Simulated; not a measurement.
# Sr11O12, PBE +U: a self-consistent calculation at fixed positions

Program: an electronic-structure code (development build), plane waves with its own PAW datasets. The cell is a crystal's, with a point defect. It was generated, and needn't be a real material.

## Input

Lengths are in Å, energies in eV and positions fractional. Keys for the starting density, mixing and convergence are left out.

```yaml
crystal:
  lattice:
    - [0.0, 5.16615673, 5.16615673]
    - [5.16615673, 0.0, 5.16615673]
    - [7.74923509, 7.74923509, 0.0]
  atoms:
    - { symbol: Sr, position: [0.0, 0.0, 0.333333333] }
    - { symbol: Sr, position: [0.0, 0.0, 0.666666667] }
    - { symbol: Sr, position: [0.0, 0.5, 0.0] }
    - { symbol: Sr, position: [0.0, 0.5, 0.333333333] }
    - { symbol: Sr, position: [0.0, 0.5, 0.666666667] }
    - { symbol: Sr, position: [0.5, 0.0, 0.0] }
    - { symbol: Sr, position: [0.5, 0.0, 0.333333333] }
    - { symbol: Sr, position: [0.5, 0.0, 0.666666667] }
    - { symbol: Sr, position: [0.5, 0.5, 0.0] }
    - { symbol: Sr, position: [0.5, 0.5, 0.333333333] }
    - { symbol: Sr, position: [0.5, 0.5, 0.666666667] }
    - { symbol: O, position: [0.25, 0.25, 0.166666667] }
    - { symbol: O, position: [0.25, 0.25, 0.5] }
    - { symbol: O, position: [0.25, 0.25, 0.833333333] }
    - { symbol: O, position: [0.25, 0.75, 0.166666667] }
    - { symbol: O, position: [0.25, 0.75, 0.5] }
    - { symbol: O, position: [0.25, 0.75, 0.833333333] }
    - { symbol: O, position: [0.75, 0.25, 0.166666667] }
    - { symbol: O, position: [0.75, 0.25, 0.5] }
    - { symbol: O, position: [0.75, 0.25, 0.833333333] }
    - { symbol: O, position: [0.75, 0.75, 0.166666667] }
    - { symbol: O, position: [0.75, 0.75, 0.5] }
    - { symbol: O, position: [0.75, 0.75, 0.833333333] }
kpoints:
  mp_grid: { grid: [3, 3, 2], shift: [0.0, 0.0, 0.0] }
magnetization:
  spin_polarized: true
  initial_magnetization: 2.0
scf:
  occupations: { method: gaussian, width: 0.0372 }
hamiltonian:
  pseudopotentials: { kind: paw }
  xc: pbe
  hubbard:
    projectors: all-electron-ortho-atomic
    sites: [{ species: O, l: p, u_eff: 8.48 }]
basis:
  ecutwfc: 420
```

## Result

- Free energy: -45800.9152 eV per cell, -1991.3441 eV per atom (its zero depends on the PAW datasets)
- Energy extrapolated to zero smearing: -45800.9152 eV per cell
- Valence electrons: 182
- k-points at the start of the run: 8
- Spin: collinear
- Total spin moment of the cell: about 1.9 μB

Electrons near each atom are the smooth valence density's integral over a sphere (radii in Å: Sr 1.40, O 0.95). The spheres may overlap, only waves up to 11 Å⁻¹ are summed, and the values aren't ionic charges. The spin moments are the program's own, from other spheres that don't overlap.

| Atom | Electrons | Spin moment, μB |
|---|---|---|
| Sr 1 | 8.09 | 0.00 |
| Sr 2 | 8.09 | 0.00 |
| Sr 3 | 8.07 | 0.00 |
| Sr 4 | 8.08 | 0.00 |
| Sr 5 | 8.08 | 0.00 |
| Sr 6 | 8.07 | 0.00 |
| Sr 7 | 8.08 | 0.00 |
| Sr 8 | 8.08 | 0.00 |
| Sr 9 | 8.08 | 0.00 |
| Sr 10 | 8.09 | 0.01 |
| Sr 11 | 8.09 | 0.01 |
| O 12 | 5.74 | 0.00 |
| O 13 | 5.74 | 0.00 |
| O 14 | 5.48 | 0.90 |
| O 15 | 5.70 | 0.00 |
| O 16 | 5.74 | 0.00 |
| O 17 | 5.70 | 0.00 |
| O 18 | 5.70 | 0.00 |
| O 19 | 5.74 | 0.00 |
| O 20 | 5.70 | 0.00 |
| O 21 | 5.48 | 0.90 |
| O 22 | 5.74 | 0.00 |
| O 23 | 5.74 | 0.00 |

Long-wave Fourier components of the smooth valence density, as its integral over the cell times exp(-iG·r), in electrons:

| h k l | d, Å | Re | Im |
|---|---|---|---|
| 0 0 1 | 8.948 | -8.83 | 0.00 |
| 1 1 1 | 6.327 | -7.39 | 0.00 |
| 0 1 0 | 5.965 | -7.62 | 0.00 |
| 1 0 0 | 5.965 | -7.62 | 0.00 |
| 0 1 1 | 5.965 | -8.31 | 0.00 |
| 1 0 1 | 5.965 | -8.31 | 0.00 |
| 1 1 0 | 5.166 | -6.16 | 0.00 |
| 1 1 2 | 5.166 | -7.58 | 0.00 |
| 0 0 2 | 4.474 | -6.30 | 0.00 |
| 0 1 -1 | 4.340 | -5.87 | 0.00 |
| 1 0 -1 | 4.340 | -5.87 | 0.00 |
| 0 1 2 | 4.340 | -7.19 | 0.00 |
| 1 0 2 | 4.340 | -7.19 | 0.00 |
| 1 -1 0 | 3.653 | -6.48 | 0.00 |

This state isn't known to be the ground state.
